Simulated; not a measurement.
# ClF6Tm, PBE: a self-consistent calculation at fixed positions

Program: an electronic-structure code (development build), plane waves with its own PAW datasets. The cell is a known structure type with other elements put in, then strained and with its atoms displaced. It was generated, and needn't be a real material.

## Input

Lengths are in Å, energies in eV and positions fractional. Keys for the starting density, mixing and convergence are left out.

```yaml
crystal:
  lattice:
    - [5.209248, -0.084569, -0.032194]
    - [-2.677863, 4.805658, 0.011815]
    - [0.021122, -3.179834, 4.742327]
  atoms:
    - { symbol: Cl, position: [0.993724, 0.988329, 0.991473] }
    - { symbol: F, position: [0.238416, 0.901124, 0.768163] }
    - { symbol: F, position: [0.859446, 0.107993, 0.762303] }
    - { symbol: F, position: [0.646902, 0.517311, 0.759873] }
    - { symbol: F, position: [0.75455, 0.099962, 0.234019] }
    - { symbol: F, position: [0.131899, 0.887137, 0.24587] }
    - { symbol: F, position: [0.331939, 0.47562, 0.232839] }
    - { symbol: Tm, position: [0.493912, 0.002463, 0.504875], spin: 2.0 }
kpoints:
  mp_grid: { grid: [4, 5, 4], shift: [0.5, 0.0, 0.5] }
magnetization:
  spin_polarized: true
scf:
  occupations: { method: fermi_dirac }
hamiltonian:
  pseudopotentials: { kind: paw }
  xc: pbe
total_charge: -1
basis:
  ecutwfc: 420
```

## Result

- Free energy: -18832.9150 eV per cell, -2354.1144 eV per atom (its zero depends on the PAW datasets)
- Energy extrapolated to zero smearing: -18832.8200 eV per cell
- Valence electrons: 73
- k-points at the start of the run: 40
- Spin: collinear
- Total spin moment of the cell: about -0.6 μB

Electrons near each atom are the smooth valence density's integral over a sphere (radii in Å: Cl 1.28, F 0.96, Tm 1.40). The spheres may overlap, only waves up to 11 Å⁻¹ are summed, and the values aren't ionic charges. The spin moments are the program's own, from other spheres that don't overlap.

| Atom | Electrons | Spin moment, μB |
|---|---|---|
| Cl 1 | 6.44 | -0.89 |
| F 2 | 6.77 | -0.12 |
| F 3 | 6.76 | -0.13 |
| F 4 | 6.75 | -0.15 |
| F 5 | 6.74 | -0.11 |
| F 6 | 6.76 | -0.12 |
| F 7 | 6.73 | -0.15 |
| Tm 8 | 21.39 | 1.55 |

Long-wave Fourier components of the smooth valence density, as its integral over the cell times exp(-iG·r), in electrons:

| h k l | d, Å | Re | Im |
|---|---|---|---|
| 0 0 1 | 4.739 | -10.9 | 0.79 |
| 0 1 -1 | 4.518 | -12.5 | -0.46 |
| 1 -1 0 | 4.416 | -12.2 | -0.94 |
| 1 0 0 | 4.284 | -11.8 | -0.74 |
| 0 1 0 | 3.952 | 29.5 | -0.13 |
| 1 -1 1 | 3.863 | 29.1 | 1.50 |
| 1 0 -1 | 3.828 | 29.1 | 1.74 |
| 0 1 -2 | 2.851 | 13.0 | -0.30 |
| 1 -1 -1 | 2.833 | 11.9 | 0.96 |
| 1 0 1 | 2.776 | 11.6 | -0.30 |
| 1 -2 1 | 2.749 | 4.47 | 0.39 |
| 1 1 -1 | 2.673 | 3.55 | 0.35 |
| 2 -1 0 | 2.603 | 3.57 | 0.93 |
| 0 1 1 | 2.439 | -11.7 | 0.83 |

This state isn't known to be the ground state. An open f shell has many self-consistent states, and a run often ends in a higher one.
